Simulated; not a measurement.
# Rb4Mn2Na2O8F, PBE: a self-consistent calculation at fixed positions

Program: an electronic-structure code (development build), plane waves with its own PAW datasets. The cell is a crystal's, with a point defect. It was generated, and needn't be a real material.

## Input

Lengths are in Å, energies in eV and positions fractional. Keys for the starting density, mixing and convergence are left out.

```yaml
crystal:
  lattice:
    - [6.176129, 0.059951, -0.047737]
    - [0.060705, 6.204216, 0.032892]
    - [-0.386151, 0.040556, 8.212716]
  atoms:
    - { symbol: Rb, position: [0.31126, 0.252031, 0.502597] }
    - { symbol: Rb, position: [0.697447, 0.752539, 0.495968] }
    - { symbol: Rb, position: [0.854623, 0.245518, 0.818832] }
    - { symbol: Rb, position: [0.142088, 0.746617, 0.181529] }
    - { symbol: Mn, position: [0.781265, 0.251047, 0.256962] }
    - { symbol: Mn, position: [0.21753, 0.755571, 0.748788] }
    - { symbol: Na, position: [0.369581, 0.253224, 0.029973] }
    - { symbol: Na, position: [0.633787, 0.75084, 0.976911] }
    - { symbol: O, position: [0.798981, 0.252732, 0.469046] }
    - { symbol: O, position: [0.205172, 0.748115, 0.528854] }
    - { symbol: O, position: [0.049616, 0.252156, 0.182417] }
    - { symbol: O, position: [0.954446, 0.744139, 0.814421] }
    - { symbol: O, position: [0.639259, 0.026785, 0.182795] }
    - { symbol: O, position: [0.366547, 0.522045, 0.817041] }
    - { symbol: O, position: [0.367591, 0.975174, 0.821011] }
    - { symbol: O, position: [0.642766, 0.487717, 0.179377] }
    - { symbol: F, position: [0.781301, 0.516799, 0.10615] }
kpoints:
  mp_grid: { grid: [3, 3, 3], shift: [0.0, 0.0, 0.0] }
magnetization:
  spin_polarized: false
scf:
  occupations: { method: fermi_dirac }
  lower_state_search: "off"
hamiltonian:
  pseudopotentials: { kind: paw }
  xc: pbe
basis:
  ecutwfc: 420
```

## Result

- Free energy: -29183.6682 eV per cell, -1716.6864 eV per atom (its zero depends on the PAW datasets)
- Energy extrapolated to zero smearing: -29183.4247 eV per cell
- Valence electrons: 139
- k-points at the start of the run: 14
- Spin: not polarised

Electrons near each atom are the smooth valence density's integral over a sphere (radii in Å: Rb 1.40, Mn 1.40, Na 1.40, O 0.95, F 0.96). The spheres may overlap, only waves up to 11 Å⁻¹ are summed, and the values aren't ionic charges.

| Atom | Electrons |
|---|---|
| Rb 1 | 7.46 |
| Rb 2 | 7.46 |
| Rb 3 | 7.45 |
| Rb 4 | 7.46 |
| Mn 5 | 16.53 |
| Mn 6 | 16.34 |
| Na 7 | 8.33 |
| Na 8 | 8.56 |
| O 9 | 5.60 |
| O 10 | 5.56 |
| O 11 | 5.61 |
| O 12 | 5.62 |
| O 13 | 5.62 |
| O 14 | 5.60 |
| O 15 | 5.61 |
| O 16 | 6.88 |
| F 17 | 7.69 |

Long-wave Fourier components of the smooth valence density, as its integral over the cell times exp(-iG·r), in electrons:

| h k l | d, Å | Re | Im |
|---|---|---|---|
| 0 0 1 | 8.209 | 15.0 | -4.46 |
| 0 1 0 | 6.203 | -6.43 | 0.91 |
| 1 0 0 | 6.166 | -1.01 | 6.72 |
| 1 0 -1 | 5.065 | -38.6 | 5.49 |
| 0 1 1 | 4.975 | -35.4 | 5.26 |
| 0 1 -1 | 4.923 | 25.7 | -3.23 |
| 1 0 1 | 4.805 | 25.1 | 3.42 |
| 1 1 0 | 4.418 | 18.0 | -5.46 |
| 1 -1 0 | 4.330 | -21.0 | -6.17 |
| 0 0 2 | 4.105 | -15.1 | -5.23 |
| 1 1 -1 | 3.942 | -0.89 | -6.41 |
| 1 -1 -1 | 3.905 | 5.25 | -4.66 |
| 1 1 1 | 3.840 | -17.1 | -2.68 |
| 1 -1 1 | 3.759 | 8.93 | -4.13 |

This state isn't known to be the ground state.
